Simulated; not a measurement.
# Ir4Cm2, PBE +U: a self-consistent calculation at fixed positions

Program: an electronic-structure code (development build), plane waves with its own PAW datasets. The cell is strained, with displaced atoms. It was generated, and needn't be a real material.

## Input

Lengths are in Å, energies in eV and positions fractional. Keys for the starting density, mixing and convergence are left out.

```yaml
crystal:
  lattice:
    - [-0.061997, 3.656631, 3.619347]
    - [3.931967, -0.197504, 3.754854]
    - [3.866868, 3.727039, -0.132404]
  atoms:
    - { symbol: Ir, position: [0.634639, 0.537492, 0.708012], spin: 1.0 }
    - { symbol: Ir, position: [0.171427, 0.620976, 0.611138], spin: 1.0 }
    - { symbol: Ir, position: [0.566028, 0.683537, 0.10699], spin: 1.0 }
    - { symbol: Ir, position: [0.613568, 0.173133, 0.64004], spin: 1.0 }
    - { symbol: Cm, position: [0.009542, 0.940134, 0.950653], spin: 7.0 }
    - { symbol: Cm, position: [0.207016, 0.279042, 0.226361], spin: 7.0 }
kpoints:
  mp_grid: { grid: [4, 4, 4], shift: [0.5, 0.0, 0.0] }
magnetization:
  spin_polarized: true
scf:
  occupations: { method: fermi_dirac }
hamiltonian:
  pseudopotentials: { kind: paw }
  xc: pbe
  hubbard:
    projectors: all-electron-ortho-atomic
    sites:
      - { species: Cm, l: f, u_eff: 3.66 }
      - { species: Ir, l: d, u_eff: 1.3 }
basis:
  ecutwfc: 420
```

## Result

- Free energy: -80124.9818 eV per cell, -13354.1636 eV per atom (its zero depends on the PAW datasets)
- Energy extrapolated to zero smearing: -80124.9137 eV per cell
- Valence electrons: 104
- k-points at the start of the run: 32
- Spin: collinear
- Total spin moment of the cell: about 14.0 μB

Electrons near each atom are the smooth valence density's integral over a sphere (radii in Å: Ir 1.40, Cm 1.40). The spheres may overlap, only waves up to 11 Å⁻¹ are summed, and the values aren't ionic charges. The spin moments are the program's own, from other spheres that don't overlap.

| Atom | Electrons | Spin moment, μB |
|---|---|---|
| Ir 1 | 16.56 | -0.08 |
| Ir 2 | 16.34 | -0.09 |
| Ir 3 | 16.27 | -0.09 |
| Ir 4 | 16.48 | -0.06 |
| Cm 5 | 15.67 | 6.66 |
| Cm 6 | 15.52 | 6.76 |

Long-wave Fourier components of the smooth valence density, as its integral over the cell times exp(-iG·r), in electrons:

| h k l | d, Å | Re | Im |
|---|---|---|---|
| 0 1 0 | 4.569 | -12.0 | 4.59 |
| 0 0 1 | 4.469 | 2.79 | 14.3 |
| 1 0 0 | 4.350 | -7.97 | -1.09 |
| 1 1 1 | 4.259 | -13.5 | 5.45 |
| 0 1 1 | 3.929 | 6.88 | 6.80 |
| 1 0 1 | 3.782 | -9.42 | -1.48 |
| 1 1 0 | 3.746 | 11.1 | 3.29 |
| 1 -1 0 | 2.771 | 12.7 | 0.56 |
| 0 1 -1 | 2.761 | 13.3 | 11.3 |
| 1 0 -1 | 2.712 | 16.1 | 4.42 |
| 1 2 1 | 2.710 | 15.4 | 4.85 |
| 1 1 2 | 2.681 | 13.4 | 8.14 |
| 2 1 1 | 2.572 | 13.3 | 14.5 |
| 0 2 1 | 2.388 | 11.4 | 26.2 |

This state isn't known to be the ground state. An open f shell has many self-consistent states, and a run often ends in a higher one.
